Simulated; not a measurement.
# La2Mn2O6, revPBE +U: a self-consistent calculation at fixed positions

Program: an electronic-structure code (development build), plane waves with its own PAW datasets. The cell is a known structure type with other elements put in, at an estimated volume. It was generated, and needn't be a real material.

## Input

Lengths are in Å, energies in eV and positions fractional. Keys for the starting density, mixing and convergence are left out.

```yaml
crystal:
  lattice:
    - [2.677706, 1.545974, 4.371604]
    - [-2.677706, 1.545974, 4.371604]
    - [0.0, -3.091959, 4.371604]
  atoms:
    - { symbol: La, position: [0.25, 0.25, 0.25] }
    - { symbol: La, position: [0.75, 0.75, 0.75] }
    - { symbol: Mn, position: [0.0, 0.0, 0.0], spin: 4.5 }
    - { symbol: Mn, position: [0.5, 0.5, 0.5], spin: 4.5 }
    - { symbol: O, position: [0.7616, 0.7384, 0.25] }
    - { symbol: O, position: [0.25, 0.7616, 0.7384] }
    - { symbol: O, position: [0.7384, 0.25, 0.7616] }
    - { symbol: O, position: [0.2384, 0.2616, 0.75] }
    - { symbol: O, position: [0.75, 0.2384, 0.2616] }
    - { symbol: O, position: [0.2616, 0.75, 0.2384] }
kpoints:
  mp_grid: { grid: [4, 4, 4], shift: [0.0, 0.0, 0.0] }
magnetization:
  spin_polarized: true
scf:
  occupations: { method: fermi_dirac }
  lower_state_search: "off"
hamiltonian:
  pseudopotentials: { kind: paw }
  xc: revpbe
  hubbard:
    projectors: all-electron-ortho-atomic
    sites:
      - { l: d, u_eff: 4.85, site: 2 }
      - { l: d, u_eff: 4.85, site: 3 }
      - { l: p, u_eff: 0.0, site: 4 }
      - { l: p, u_eff: 0.0, site: 5 }
      - { l: p, u_eff: 0.0, site: 6 }
      - { l: p, u_eff: 0.0, site: 7 }
      - { l: p, u_eff: 0.0, site: 8 }
      - { l: p, u_eff: 0.0, site: 9 }
    v: [{ species: [Mn, O], l: [d, p], v: 0.92, r_cut: 2.273 }]
basis:
  ecutwfc: 420
```

## Result

- Free energy: -23736.2370 eV per cell, -2373.6237 eV per atom (its zero depends on the PAW datasets)
- Energy extrapolated to zero smearing: -23736.2063 eV per cell
- Valence electrons: 88
- k-points at the start of the run: 36 (the crystal's symmetry wasn't imposed)
- Spin: collinear
- Total spin moment of the cell: about 8.0 μB

Electrons near each atom are the smooth valence density's integral over a sphere (radii in Å: La 1.40, Mn 1.40, O 0.95). The spheres may overlap, only waves up to 11 Å⁻¹ are summed, and the values aren't ionic charges. The spin moments are the program's own, from other spheres that don't overlap.

| Atom | Electrons | Spin moment, μB |
|---|---|---|
| La 1 | 8.20 | 0.03 |
| La 2 | 8.20 | 0.03 |
| Mn 3 | 16.06 | 3.33 |
| Mn 4 | 16.06 | 3.33 |
| O 5 | 5.80 | 0.00 |
| O 6 | 5.80 | 0.00 |
| O 7 | 5.80 | 0.00 |
| O 8 | 5.80 | 0.00 |
| O 9 | 5.80 | 0.00 |
| O 10 | 5.80 | 0.00 |

Long-wave Fourier components of the smooth valence density, as its integral over the cell times exp(-iG·r), in electrons:

| h k l | d, Å | Re | Im |
|---|---|---|---|
| 1 1 0 | 3.787 | 22.1 | 0.00 |
| 1 0 1 | 3.787 | 22.1 | 0.00 |
| 0 1 1 | 3.787 | 22.1 | 0.00 |
| 0 1 -1 | 2.678 | 17.2 | 0.00 |
| 1 0 -1 | 2.678 | 17.2 | 0.00 |
| 1 -1 0 | 2.678 | 17.2 | 0.00 |
| 1 1 2 | 2.677 | 17.3 | 0.00 |
| 2 1 1 | 2.677 | 17.3 | 0.00 |
| 1 2 1 | 2.677 | 17.3 | 0.00 |
| 1 0 2 | 2.283 | -2.11 | 0.00 |
| 0 1 2 | 2.283 | 2.11 | 0.00 |
| 2 1 0 | 2.283 | -2.11 | 0.00 |
| 1 2 0 | 2.283 | 2.11 | 0.00 |
| 2 0 1 | 2.283 | 2.11 | 0.00 |

This state isn't known to be the ground state.
